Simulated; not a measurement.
# C4K2Cu2, a composed functional: a self-consistent calculation at fixed positions

Program: an electronic-structure code (development build), plane waves with its own PAW datasets. The cell matches entry 1536164 of the Crystallography Open Database, at 1.038 times its volume per atom.

## Input

Lengths are in Å, energies in eV and positions fractional. Keys for the starting density, mixing and convergence are left out.

```yaml
crystal:
  lattice:
    - [4.97114812, 0.0, 0.0]
    - [0.0, 4.97114812, 0.0]
    - [0.0, 0.0, 7.70285972]
  atoms:
    - { symbol: C, position: [0.1223, 0.5, 0.5] }
    - { symbol: C, position: [0.5, 0.1223, 0.0] }
    - { symbol: C, position: [0.8777, 0.5, 0.5] }
    - { symbol: C, position: [0.5, 0.8777, 0.0] }
    - { symbol: K, position: [0.0, 0.0, 0.25] }
    - { symbol: K, position: [0.0, 0.0, 0.75] }
    - { symbol: Cu, position: [0.5, 0.5, 0.0] }
    - { symbol: Cu, position: [0.5, 0.5, 0.5] }
kpoints:
  mp_grid: { grid: [4, 4, 3], shift: [0.5, 0.5, 0.5] }
magnetization:
  spin_polarized: false
scf:
  occupations: { method: gaussian, width: 0.0135 }
  lower_state_search: "off"
hamiltonian:
  pseudopotentials: { kind: paw }
  xc: { exchange: rpw86, correlation: pbe }
basis:
  ecutwfc: 420
```

## Result

- Free energy: -17435.0187 eV per cell, -2179.3773 eV per atom (its zero depends on the PAW datasets)
- Energy extrapolated to zero smearing: -17435.0187 eV per cell
- Valence electrons: 72
- k-points at the start of the run: 6
- Spin: not polarised

Electrons near each atom are the smooth valence density's integral over a sphere (radii in Å: C 1.06, K 1.40, Cu 1.40). The spheres may overlap, only waves up to 11 Å⁻¹ are summed, and the values aren't ionic charges.

| Atom | Electrons |
|---|---|
| C 1 | 4.37 |
| C 2 | 4.37 |
| C 3 | 4.37 |
| C 4 | 4.37 |
| K 5 | 7.75 |
| K 6 | 7.75 |
| Cu 7 | 18.85 |
| Cu 8 | 18.85 |

Long-wave Fourier components of the smooth valence density, as its integral over the cell times exp(-iG·r), in electrons:

| h k l | d, Å | Re | Im |
|---|---|---|---|
| 0 1 0 | 4.971 | -22.2 | 0.00 |
| 1 0 0 | 4.971 | -22.2 | 0.00 |
| 0 1 1 | 4.177 | 10.7 | 0.00 |
| 0 1 -1 | 4.177 | 10.7 | 0.00 |
| 1 0 1 | 4.177 | -10.7 | 0.00 |
| 1 0 -1 | 4.177 | -10.7 | 0.00 |
| 0 0 2 | 3.851 | 31.5 | 0.00 |
| 1 1 0 | 3.515 | 34.5 | 0.00 |
| 1 -1 0 | 3.515 | 34.5 | 0.00 |
| 0 1 2 | 3.045 | -40.9 | 0.00 |
| 0 1 -2 | 3.045 | -40.9 | 0.00 |
| 1 0 2 | 3.045 | -40.9 | 0.00 |
| 1 0 -2 | 3.045 | -40.9 | 0.00 |
| 1 1 2 | 2.596 | 12.7 | 0.00 |

This state isn't known to be the ground state.
